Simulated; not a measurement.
# Co5Dy, PBE: a self-consistent calculation at fixed positions

Program: an electronic-structure code (development build), plane waves with its own PAW datasets. The cell is a known structure type with other elements put in, at an estimated volume. It was generated, and needn't be a real material.

## Input

Lengths are in Å, energies in eV and positions fractional. Keys for the starting density, mixing and convergence are left out.

```yaml
crystal:
  lattice:
    - [2.489718, 4.312315, 0.0]
    - [-2.489718, 4.312315, 0.0]
    - [0.0, 0.0, 3.986158]
  atoms:
    - { symbol: Co, position: [0.5, 0.5, 0.5] }
    - { symbol: Co, position: [0.5, 0.0, 0.5] }
    - { symbol: Co, position: [0.0, 0.5, 0.5] }
    - { symbol: Co, position: [0.3333, 0.3334, 0.0] }
    - { symbol: Co, position: [0.6666, 0.6667, 0.0] }
    - { symbol: Dy, position: [0.0, 0.0, 0.0] }
kpoints:
  mp_grid: { grid: [4, 4, 5], shift: [0.0, 0.0, 0.5] }
magnetization:
  spin_polarized: false
scf:
  occupations: { method: cold, width: 0.0277 }
  lower_state_search: "off"
hamiltonian:
  pseudopotentials: { kind: paw }
  xc: pbe
basis:
  ecutwfc: 420
```

## Result

- Free energy: -36231.4837 eV per cell, -6038.5806 eV per atom (its zero depends on the PAW datasets)
- Energy extrapolated to zero smearing: -36231.4839 eV per cell
- Valence electrons: 105
- k-points at the start of the run: 21
- Spin: not polarised

Electrons near each atom are the smooth valence density's integral over a sphere (radii in Å: Co 1.39, Dy 1.40). The spheres may overlap, only waves up to 11 Å⁻¹ are summed, and the values aren't ionic charges.

| Atom | Electrons |
|---|---|
| Co 1 | 16.85 |
| Co 2 | 16.85 |
| Co 3 | 16.85 |
| Co 4 | 16.79 |
| Co 5 | 16.79 |
| Dy 6 | 17.96 |

Long-wave Fourier components of the smooth valence density, as its integral over the cell times exp(-iG·r), in electrons:

| h k l | d, Å | Re | Im |
|---|---|---|---|
| 1 0 0 | 4.312 | -13.5 | 0.00 |
| 0 1 0 | 4.312 | -13.5 | 0.00 |
| 1 1 0 | 4.312 | -13.5 | 0.00 |
| 0 0 1 | 3.986 | 0.87 | 0.00 |
| 0 1 1 | 2.927 | 12.4 | 0.00 |
| 0 1 -1 | 2.927 | 12.4 | 0.00 |
| 1 0 1 | 2.927 | 12.4 | 0.00 |
| 1 0 -1 | 2.927 | 12.4 | 0.00 |
| 1 1 1 | 2.927 | 12.4 | 0.00 |
| 1 1 -1 | 2.927 | 12.4 | 0.00 |
| 1 -1 0 | 2.490 | 22.1 | 0.01 |
| 2 1 0 | 2.490 | 22.1 | 0.01 |
| 1 2 0 | 2.490 | 22.1 | -0.01 |
| 2 0 0 | 2.156 | 29.6 | -0.01 |

This state isn't known to be the ground state.
